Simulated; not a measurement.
# Hg2Y2Cd2Se6Sr2F2Bi2S4, r2SCAN: a self-consistent calculation at fixed positions

Program: an electronic-structure code (development build), plane waves with its own PAW datasets. The cell is a stack of two films. It was generated, and needn't be a real material.

## Input

Lengths are in Å, energies in eV and positions fractional. Keys for the starting density, mixing and convergence are left out.

```yaml
crystal:
  lattice:
    - [4.191334, -0.032332, -0.050301]
    - [0.096976, -12.015514, 0.202678]
    - [-0.14917, -0.200391, 11.958917]
  atoms:
    - { symbol: Hg, position: [0.030198, 0.68127, 0.471291] }
    - { symbol: Hg, position: [0.458191, 0.163172, 0.474499] }
    - { symbol: "Y", position: [0.990364, 0.931559, 0.193986] }
    - { symbol: "Y", position: [0.945469, 0.427913, 0.21246] }
    - { symbol: Cd, position: [0.38553, 0.681906, 0.254779] }
    - { symbol: Cd, position: [0.473552, 0.184544, 0.153535] }
    - { symbol: Se, position: [0.436604, 0.893943, 0.31244] }
    - { symbol: Se, position: [0.478809, 0.395696, 0.057661] }
    - { symbol: Se, position: [0.477513, 0.979605, 0.06509] }
    - { symbol: Se, position: [0.439842, 0.484996, 0.328744] }
    - { symbol: Se, position: [0.979835, 0.718996, 0.118265] }
    - { symbol: Se, position: [0.959963, 0.181489, 0.252469] }
    - { symbol: Sr, position: [0.538411, 0.789258, 0.86677] }
    - { symbol: Sr, position: [0.972108, 0.575961, 0.684553] }
    - { symbol: F, position: [0.940766, 0.675689, 0.864248] }
    - { symbol: F, position: [0.567554, 0.677304, 0.667866] }
    - { symbol: Bi, position: [0.48921, 0.3115, 0.870585] }
    - { symbol: Bi, position: [0.982944, 0.053077, 0.649386] }
    - { symbol: S, position: [0.499102, 0.049862, 0.861609] }
    - { symbol: S, position: [0.931827, 0.294714, 0.669355] }
    - { symbol: S, position: [0.446373, 0.494507, 0.853441] }
    - { symbol: S, position: [0.027987, 0.856965, 0.672421] }
kpoints:
  mp_grid: { grid: [4, 2, 2], shift: [0.5, 0.0, 0.0] }
magnetization:
  spin_polarized: false
scf:
  occupations: { method: cold, width: 0.0213 }
  lower_state_search: "off"
hamiltonian:
  pseudopotentials: { kind: paw }
  xc: r2scan
basis:
  ecutwfc: 500
```

## Result

- Free energy: -121970.1052 eV per cell, -5544.0957 eV per atom (its zero depends on the PAW datasets)
- Energy extrapolated to zero smearing: -121970.1047 eV per cell
- Valence electrons: 286
- k-points at the start of the run: 8
- Spin: not polarised

Electrons near each atom are the smooth valence density's integral over a sphere (radii in Å: Hg 1.40, Y 1.40, Cd 1.40, Se 1.40, Sr 1.40, F 0.96, Bi 1.40, S 1.32). The spheres may overlap, only waves up to 11 Å⁻¹ are summed, and the values aren't ionic charges.

| Atom | Electrons |
|---|---|
| Hg 1 | 18.57 |
| Hg 2 | 18.47 |
| Y 3 | 9.17 |
| Y 4 | 8.89 |
| Cd 5 | 18.88 |
| Cd 6 | 18.95 |
| Se 7 | 15.31 |
| Se 8 | 15.28 |
| Se 9 | 15.16 |
| Se 10 | 15.27 |
| Se 11 | 15.20 |
| Se 12 | 15.29 |
| Sr 13 | 8.04 |
| Sr 14 | 8.19 |
| F 15 | 6.75 |
| F 16 | 6.76 |
| Bi 17 | 12.96 |
| Bi 18 | 12.68 |
| S 19 | 5.12 |
| S 20 | 5.10 |
| S 21 | 5.55 |
| S 22 | 5.32 |

Long-wave Fourier components of the smooth valence density, as its integral over the cell times exp(-iG·r), in electrons:

| h k l | d, Å | Re | Im |
|---|---|---|---|
| 0 1 0 | 12.009 | 2.64 | 7.45 |
| 0 0 1 | 11.951 | 11.7 | -59.7 |
| 0 1 1 | 8.619 | -2.01 | -15.8 |
| 0 1 -1 | 8.331 | -0.73 | -6.24 |
| 0 2 0 | 6.005 | -25.8 | -31.5 |
| 0 0 2 | 5.976 | -38.4 | -20.4 |
| 0 2 1 | 5.440 | 1.62 | 45.5 |
| 0 1 2 | 5.424 | -3.82 | -32.4 |
| 0 2 -1 | 5.294 | 5.98 | 32.2 |
| 0 1 -2 | 5.279 | 13.4 | 12.1 |
| 0 2 2 | 4.309 | -13.6 | -2.44 |
| 1 0 0 | 4.190 | -38.0 | -18.3 |
| 0 2 -2 | 4.166 | 11.7 | -0.76 |
| 0 3 0 | 4.003 | 13.7 | -14.7 |

This state isn't known to be the ground state.
